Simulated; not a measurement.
# F3RbCa, PBE: a self-consistent calculation at fixed positions

Program: an electronic-structure code (development build), plane waves with its own PAW datasets. The cell is a known structure type with other elements put in, at an estimated volume, with no exact symmetry. It was generated, and needn't be a real material.

## Input

Lengths are in Å, energies in eV and positions fractional. Keys for the starting density, mixing and convergence are left out.

```yaml
crystal:
  lattice:
    - [4.52944652, 0.08202889, -0.01817441]
    - [0.08202889, 4.54403476, 0.01689048]
    - [-0.01817441, 0.01689048, 4.51237463]
  atoms:
    - { symbol: F, position: [0.980062, 0.500442, 0.502948] }
    - { symbol: F, position: [0.495406, 0.012306, 0.504189] }
    - { symbol: F, position: [0.499151, 0.494925, 0.0108] }
    - { symbol: Rb, position: [0.996241, 0.989399, 0.990394] }
    - { symbol: Ca, position: [0.507029, 0.504254, 0.507179] }
kpoints:
  mp_grid: { grid: [4, 4, 4], shift: [0.0, 0.5, 0.0] }
magnetization:
  spin_polarized: false
scf:
  occupations: { method: fermi_dirac }
  lower_state_search: "off"
hamiltonian:
  pseudopotentials: { kind: paw }
  xc: pbe
basis:
  ecutwfc: 420
```

## Result

- Free energy: -7518.1643 eV per cell, -1503.6329 eV per atom (its zero depends on the PAW datasets)
- Energy extrapolated to zero smearing: -7518.1643 eV per cell
- Valence electrons: 40
- k-points at the start of the run: 32
- Spin: not polarised

Electrons near each atom are the smooth valence density's integral over a sphere (radii in Å: F 0.96, Rb 1.40, Ca 1.40). The spheres may overlap, only waves up to 11 Å⁻¹ are summed, and the values aren't ionic charges.

| Atom | Electrons |
|---|---|
| F 1 | 6.71 |
| F 2 | 6.71 |
| F 3 | 6.71 |
| Rb 4 | 7.44 |
| Ca 5 | 8.65 |

Long-wave Fourier components of the smooth valence density, as the integral over the cell of the density times exp(-iG·r), in electrons:

| h k l | d, Å | Re | Im |
|---|---|---|---|
| 0 1 0 | 4.542 | -7.71 | -0.09 |
| 1 0 0 | 4.527 | -7.72 | 1.06 |
| 0 0 1 | 4.512 | -7.69 | 0.55 |
| 1 1 0 | 3.266 | 4.85 | -0.23 |
| 0 1 1 | 3.213 | 4.72 | 0.83 |
| 1 0 -1 | 3.209 | 4.79 | -1.10 |
| 0 1 -1 | 3.189 | 4.72 | -0.05 |
| 1 0 1 | 3.183 | 4.68 | -0.39 |
| 1 -1 0 | 3.150 | 4.69 | -1.79 |
| 1 1 -1 | 2.646 | 13.8 | 1.39 |
| 1 1 1 | 2.645 | 13.8 | 1.11 |
| 1 -1 -1 | 2.596 | 13.5 | 1.14 |
| 1 -1 1 | 2.570 | 13.4 | 0.84 |
| 0 2 0 | 2.271 | 20.5 | -0.34 |

This state isn't known to be the ground state.
